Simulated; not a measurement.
# Cu6S4K2Ni, a composed functional: a self-consistent calculation at fixed positions

Program: an electronic-structure code (development build), plane waves with its own PAW datasets. The cell is a crystal's, with a point defect. It was generated, and needn't be a real material.

## Input

Lengths are in Å, energies in eV and positions fractional. Keys for the starting density, mixing and convergence are left out.

```yaml
crystal:
  lattice:
    - [0.002408, 4.024254, -0.003044]
    - [7.589106, -2.007619, 0.013842]
    - [3.340066, 0.007779, -7.709651]
  atoms:
    - { symbol: Cu, position: [0.061582, 0.125353, 0.594705] }
    - { symbol: Cu, position: [0.941924, 0.881457, 0.397618] }
    - { symbol: S, position: [0.192508, 0.3849, 0.320207] }
    - { symbol: S, position: [0.809221, 0.602612, 0.686196] }
    - { symbol: Cu, position: [0.688749, 0.376051, 0.573013] }
    - { symbol: Cu, position: [0.307084, 0.623132, 0.424543] }
    - { symbol: K, position: [0.136842, 0.268494, 0.955903] }
    - { symbol: K, position: [0.867976, 0.729428, 0.044456] }
    - { symbol: Cu, position: [0.595517, 0.195074, 0.354356] }
    - { symbol: Cu, position: [0.401988, 0.808529, 0.64118] }
    - { symbol: S, position: [0.525267, 0.042167, 0.758852] }
    - { symbol: S, position: [0.476556, 0.958279, 0.237213] }
    - { symbol: Ni, position: [0.935335, 0.840208, 0.671677] }
kpoints:
  mp_grid: { grid: [5, 3, 3], shift: [0.0, 0.0, 0.5] }
magnetization:
  spin_polarized: false
scf:
  occupations: { method: fermi_dirac }
  lower_state_search: "off"
hamiltonian:
  pseudopotentials: { kind: paw }
  xc: { exchange: rpw86, correlation: vwn5 }
basis:
  ecutwfc: 420
```

## Result

- Free energy: -52898.0307 eV per cell, -4069.0793 eV per atom (its zero depends on the PAW datasets)
- Energy extrapolated to zero smearing: -52898.0227 eV per cell
- Valence electrons: 174
- k-points at the start of the run: 23
- Spin: not polarised

Electrons near each atom are the smooth valence density's integral over a sphere (radii in Å: Cu 1.40, S 1.32, K 1.40, Ni 1.38). The spheres may overlap, only waves up to 11 Å⁻¹ are summed, and the values aren't ionic charges.

| Atom | Electrons |
|---|---|
| Cu 1 | 19.03 |
| Cu 2 | 18.73 |
| S 3 | 5.43 |
| S 4 | 6.34 |
| Cu 5 | 18.54 |
| Cu 6 | 18.49 |
| K 7 | 7.84 |
| K 8 | 7.86 |
| Cu 9 | 18.49 |
| Cu 10 | 19.27 |
| S 11 | 5.46 |
| S 12 | 5.46 |
| Ni 13 | 19.56 |

Long-wave Fourier components of the smooth valence density, as its integral over the cell times exp(-iG·r), in electrons:

| h k l | d, Å | Re | Im |
|---|---|---|---|
| 0 0 1 | 7.715 | -80.8 | 13.9 |
| 0 1 0 | 6.970 | 22.0 | 13.3 |
| 0 1 1 | 6.644 | -20.3 | 1.42 |
| 0 1 -1 | 4.380 | 3.58 | -12.2 |
| 0 1 2 | 4.141 | -6.59 | -14.8 |
| 1 0 0 | 3.867 | 9.09 | 5.20 |
| 1 -1 0 | 3.866 | 6.11 | -9.09 |
| 0 0 2 | 3.857 | 11.6 | -12.0 |
| 0 2 1 | 3.788 | -9.73 | -12.4 |
| 1 0 1 | 3.622 | -0.31 | 9.61 |
| 1 -1 -1 | 3.617 | -0.15 | -6.49 |
| 0 2 0 | 3.485 | -31.7 | 13.7 |
| 0 2 2 | 3.322 | 14.6 | -2.04 |
| 1 -1 1 | 3.315 | 6.60 | 13.3 |

This state isn't known to be the ground state.
